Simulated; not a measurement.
# O3PbTi, r2SCAN: a self-consistent calculation at fixed positions

Program: an electronic-structure code (development build), plane waves with its own PAW datasets. The cell matches entry 1521255 of the Crystallography Open Database, at 1.000 times its volume per atom.

## Input

Lengths are in Å, energies in eV and positions fractional. Keys for the starting density, mixing and convergence are left out.

```yaml
crystal:
  lattice:
    - [3.9039, 0.0, 0.0]
    - [0.0, 3.9039, 0.0]
    - [0.0, 0.0, 4.1348]
  atoms:
    - { symbol: O, position: [0.5, 0.0, 0.613] }
    - { symbol: O, position: [0.0, 0.5, 0.613] }
    - { symbol: O, position: [0.5, 0.5, 0.1339] }
    - { symbol: Pb, position: [0.0, 0.0, 0.0] }
    - { symbol: Ti, position: [0.5, 0.5, 0.5281] }
kpoints:
  mp_grid: { grid: [5, 5, 4], shift: [0.5, 0.5, 0.5] }
magnetization:
  spin_polarized: false
scf:
  occupations: { method: fermi_dirac, width: 0.0522 }
  lower_state_search: "off"
hamiltonian:
  pseudopotentials: { kind: paw }
  xc: r2scan
basis:
  ecutwfc: 500
```

## Result

- Free energy: -16135.6393 eV per cell, -3227.1279 eV per atom (its zero depends on the PAW datasets)
- Energy extrapolated to zero smearing: -16135.6393 eV per cell
- Valence electrons: 44
- k-points at the start of the run: 12
- Spin: not polarised

Electrons near each atom are the smooth valence density's integral over a sphere (radii in Å: O 0.95, Pb 1.40, Ti 1.40). The spheres may overlap, only waves up to 11 Å⁻¹ are summed, and the values aren't ionic charges.

| Atom | Electrons |
|---|---|
| O 1 | 5.75 |
| O 2 | 5.75 |
| O 3 | 5.84 |
| Pb 4 | 11.82 |
| Ti 5 | 12.49 |

Long-wave Fourier components of the smooth valence density, as its integral over the cell times exp(-iG·r), in electrons:

| h k l | d, Å | Re | Im |
|---|---|---|---|
| 0 0 1 | 4.135 | -3.52 | 4.42 |
| 0 1 0 | 3.904 | -4.34 | 0.00 |
| 1 0 0 | 3.904 | -4.34 | 0.00 |
| 0 1 1 | 2.839 | 10.9 | 2.03 |
| 0 1 -1 | 2.839 | 10.9 | -2.03 |
| 1 0 1 | 2.839 | 10.9 | 2.03 |
| 1 0 -1 | 2.839 | 10.9 | -2.03 |
| 1 1 0 | 2.760 | 9.23 | 0.00 |
| 1 -1 0 | 2.760 | 9.23 | 0.00 |
| 1 1 1 | 2.296 | 7.74 | -6.51 |
| 1 1 -1 | 2.296 | 7.74 | 6.51 |
| 1 -1 1 | 2.296 | 7.74 | -6.51 |
| 1 -1 -1 | 2.296 | 7.74 | 6.51 |
| 0 0 2 | 2.067 | 9.76 | -11.3 |

This state isn't known to be the ground state.
